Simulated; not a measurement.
# Si6Lu3Li4Ga2, r2SCAN: a self-consistent calculation at fixed positions

Program: an electronic-structure code (development build), plane waves with its own PAW datasets. The cell is a stack of two films. It was generated, and needn't be a real material.

## Input

Lengths are in Å, energies in eV and positions fractional. Keys for the starting density, mixing and convergence are left out.

```yaml
crystal:
  lattice:
    - [4.097743, -0.000434, 0.000581]
    - [-0.000429, 4.047345, -8.7e-05]
    - [0.002008, -0.000305, 14.165036]
  atoms:
    - { symbol: Si, position: [0.483245, 0.125991, 0.167294] }
    - { symbol: Si, position: [0.522773, 0.63204, 0.35745] }
    - { symbol: Si, position: [0.543598, 0.183613, 0.555237] }
    - { symbol: Si, position: [0.474938, 0.68091, 0.109222] }
    - { symbol: Si, position: [0.48703, 0.162404, 0.286302] }
    - { symbol: Si, position: [0.480199, 0.626979, 0.487642] }
    - { symbol: Lu, position: [0.007568, 0.178033, 0.023541] }
    - { symbol: Lu, position: [0.037597, 0.659397, 0.217775] }
    - { symbol: Lu, position: [0.995052, 0.195991, 0.409104] }
    - { symbol: Li, position: [0.798293, 0.684467, 0.664554] }
    - { symbol: Li, position: [0.396818, 0.238958, 0.886639] }
    - { symbol: Ga, position: [0.831962, 0.671006, 0.903841] }
    - { symbol: Ga, position: [0.298539, 0.173725, 0.657956] }
    - { symbol: Li, position: [0.806057, 0.203075, 0.778461] }
    - { symbol: Li, position: [0.315167, 0.671381, 0.782428] }
kpoints:
  mp_grid: { grid: [5, 5, 2], shift: [0.5, 0.5, 0.5] }
magnetization:
  spin_polarized: false
scf:
  occupations: { method: fermi_dirac, width: 0.0189 }
  lower_state_search: "off"
hamiltonian:
  pseudopotentials: { kind: paw }
  xc: r2scan
basis:
  ecutwfc: 500
```

## Result

- Free energy: -56455.5146 eV per cell, -3763.7010 eV per atom (its zero depends on the PAW datasets)
- Energy extrapolated to zero smearing: -56455.5093 eV per cell
- Valence electrons: 137
- k-points at the start of the run: 25
- Spin: not polarised

Electrons near each atom are the smooth valence density's integral over a sphere (radii in Å: Si 1.40, Lu 1.40, Li 1.40, Ga 1.40). The spheres may overlap, only waves up to 11 Å⁻¹ are summed, and the values aren't ionic charges.

| Atom | Electrons |
|---|---|
| Si 1 | 4.77 |
| Si 2 | 4.42 |
| Si 3 | 4.71 |
| Si 4 | 4.03 |
| Si 5 | 4.68 |
| Si 6 | 4.27 |
| Lu 7 | 22.99 |
| Lu 8 | 23.31 |
| Lu 9 | 23.13 |
| Li 10 | 2.72 |
| Li 11 | 2.90 |
| Ga 12 | 12.12 |
| Ga 13 | 12.65 |
| Li 14 | 2.91 |
| Li 15 | 2.91 |

Long-wave Fourier components of the smooth valence density, as its integral over the cell times exp(-iG·r), in electrons:

| h k l | d, Å | Re | Im |
|---|---|---|---|
| 0 0 1 | 14.165 | 8.14 | -24.1 |
| 0 0 2 | 7.082 | 5.00 | 4.75 |
| 0 0 3 | 4.722 | 13.2 | -1.64 |
| 1 0 0 | 4.098 | 47.8 | -5.23 |
| 0 1 0 | 4.047 | 2.84 | -20.5 |
| 1 0 1 | 3.937 | 11.3 | -19.0 |
| 1 0 -1 | 3.936 | 16.7 | 34.5 |
| 0 1 -1 | 3.892 | -10.1 | 6.42 |
| 0 1 1 | 3.892 | 2.08 | 17.4 |
| 1 0 2 | 3.547 | -5.76 | 20.5 |
| 1 0 -2 | 3.546 | 27.7 | -1.44 |
| 0 0 4 | 3.541 | 1.00 | 28.4 |
| 0 1 -2 | 3.514 | 11.3 | -28.0 |
| 0 1 2 | 3.514 | 18.6 | -32.7 |

This state isn't known to be the ground state.
